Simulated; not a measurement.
# Ca7F16, r2SCAN: a self-consistent calculation at fixed positions

Program: an electronic-structure code (development build), plane waves with its own PAW datasets. The cell is a crystal's, with a point defect. It was generated, and needn't be a real material.

## Input

Lengths are in Å, energies in eV and positions fractional. Keys for the starting density, mixing and convergence are left out.

```yaml
crystal:
  lattice:
    - [0.0, 5.5334297, 5.5334297]
    - [5.5334297, 0.0, 5.5334297]
    - [5.5334297, 5.5334297, 0.0]
  atoms:
    - { symbol: Ca, position: [0.0, 0.0, 0.5] }
    - { symbol: Ca, position: [0.0, 0.5, 0.0] }
    - { symbol: Ca, position: [0.0, 0.5, 0.5] }
    - { symbol: Ca, position: [0.5, 0.0, 0.0] }
    - { symbol: Ca, position: [0.5, 0.0, 0.5] }
    - { symbol: Ca, position: [0.5, 0.5, 0.0] }
    - { symbol: Ca, position: [0.5, 0.5, 0.5] }
    - { symbol: F, position: [0.131401828, 0.131401828, 0.131401828], spin: 0.125 }
    - { symbol: F, position: [0.131401828, 0.131401828, 0.605794517], spin: 0.125 }
    - { symbol: F, position: [0.131401828, 0.605794517, 0.131401828], spin: 0.125 }
    - { symbol: F, position: [0.125, 0.625, 0.625] }
    - { symbol: F, position: [0.605794517, 0.131401828, 0.131401828], spin: 0.125 }
    - { symbol: F, position: [0.625, 0.125, 0.625] }
    - { symbol: F, position: [0.625, 0.625, 0.125] }
    - { symbol: F, position: [0.625, 0.625, 0.625] }
    - { symbol: F, position: [0.375, 0.375, 0.375] }
    - { symbol: F, position: [0.375, 0.375, 0.875] }
    - { symbol: F, position: [0.375, 0.875, 0.375] }
    - { symbol: F, position: [0.394205483, 0.868598172, 0.868598172], spin: 0.125 }
    - { symbol: F, position: [0.875, 0.375, 0.375] }
    - { symbol: F, position: [0.868598172, 0.394205483, 0.868598172], spin: 0.125 }
    - { symbol: F, position: [0.868598172, 0.868598172, 0.394205483], spin: 0.125 }
    - { symbol: F, position: [0.868598172, 0.868598172, 0.868598172], spin: 0.125 }
kpoints:
  mp_grid: { grid: [3, 3, 3], shift: [0.0, 0.0, 0.0] }
magnetization:
  spin_polarized: true
scf:
  occupations: { method: fermi_dirac, width: 0.0154 }
hamiltonian:
  pseudopotentials: { kind: paw }
  xc: r2scan
basis:
  ecutwfc: 500
total_charge: -1
```

## Result

- Free energy: -25746.4958 eV per cell, -1119.4129 eV per atom (its zero depends on the PAW datasets)
- Energy extrapolated to zero smearing: -25746.4919 eV per cell
- Valence electrons: 183
- k-points at the start of the run: 4
- Spin: collinear
- Total spin moment of the cell: about 1.0 μB

Electrons near each atom are the smooth valence density's integral over a sphere (radii in Å: Ca 1.40, F 0.96). The spheres may overlap, only waves up to 11 Å⁻¹ are summed, and the values aren't ionic charges. The spin moments are the program's own, from other spheres that don't overlap.

| Atom | Electrons | Spin moment, μB |
|---|---|---|
| Ca 1 | 8.47 | 0.00 |
| Ca 2 | 8.47 | 0.00 |
| Ca 3 | 8.47 | 0.00 |
| Ca 4 | 8.47 | 0.00 |
| Ca 5 | 8.47 | 0.00 |
| Ca 6 | 8.47 | 0.00 |
| Ca 7 | 8.45 | 0.00 |
| F 8 | 6.71 | 0.11 |
| F 9 | 6.71 | 0.11 |
| F 10 | 6.71 | 0.11 |
| F 11 | 6.76 | 0.02 |
| F 12 | 6.71 | 0.11 |
| F 13 | 6.76 | 0.02 |
| F 14 | 6.76 | 0.02 |
| F 15 | 6.76 | 0.02 |
| F 16 | 6.76 | 0.02 |
| F 17 | 6.76 | 0.02 |
| F 18 | 6.76 | 0.02 |
| F 19 | 6.71 | 0.11 |
| F 20 | 6.76 | 0.02 |
| F 21 | 6.71 | 0.11 |
| F 22 | 6.71 | 0.11 |
| F 23 | 6.71 | 0.11 |

Long-wave Fourier components of the smooth valence density, as its integral over the cell times exp(-iG·r), in electrons:

| h k l | d, Å | Re | Im |
|---|---|---|---|
| 0 0 1 | 6.389 | -10.4 | 0.00 |
| 0 1 0 | 6.389 | -10.4 | 0.00 |
| 1 0 0 | 6.389 | -10.4 | 0.00 |
| 1 1 1 | 6.389 | -10.4 | 0.00 |
| 0 1 1 | 5.533 | -12.1 | 0.00 |
| 1 0 1 | 5.533 | -12.1 | 0.00 |
| 1 1 0 | 5.533 | -12.1 | 0.00 |
| 0 1 -1 | 3.913 | -6.34 | 0.00 |
| 1 0 -1 | 3.913 | -6.34 | 0.00 |
| 1 1 2 | 3.913 | -6.34 | 0.00 |
| 1 2 1 | 3.913 | -6.34 | 0.00 |
| 1 -1 0 | 3.913 | -6.34 | 0.00 |
| 2 1 1 | 3.913 | -6.34 | 0.00 |
| 0 1 2 | 3.337 | -6.41 | 0.00 |

This state isn't known to be the ground state.
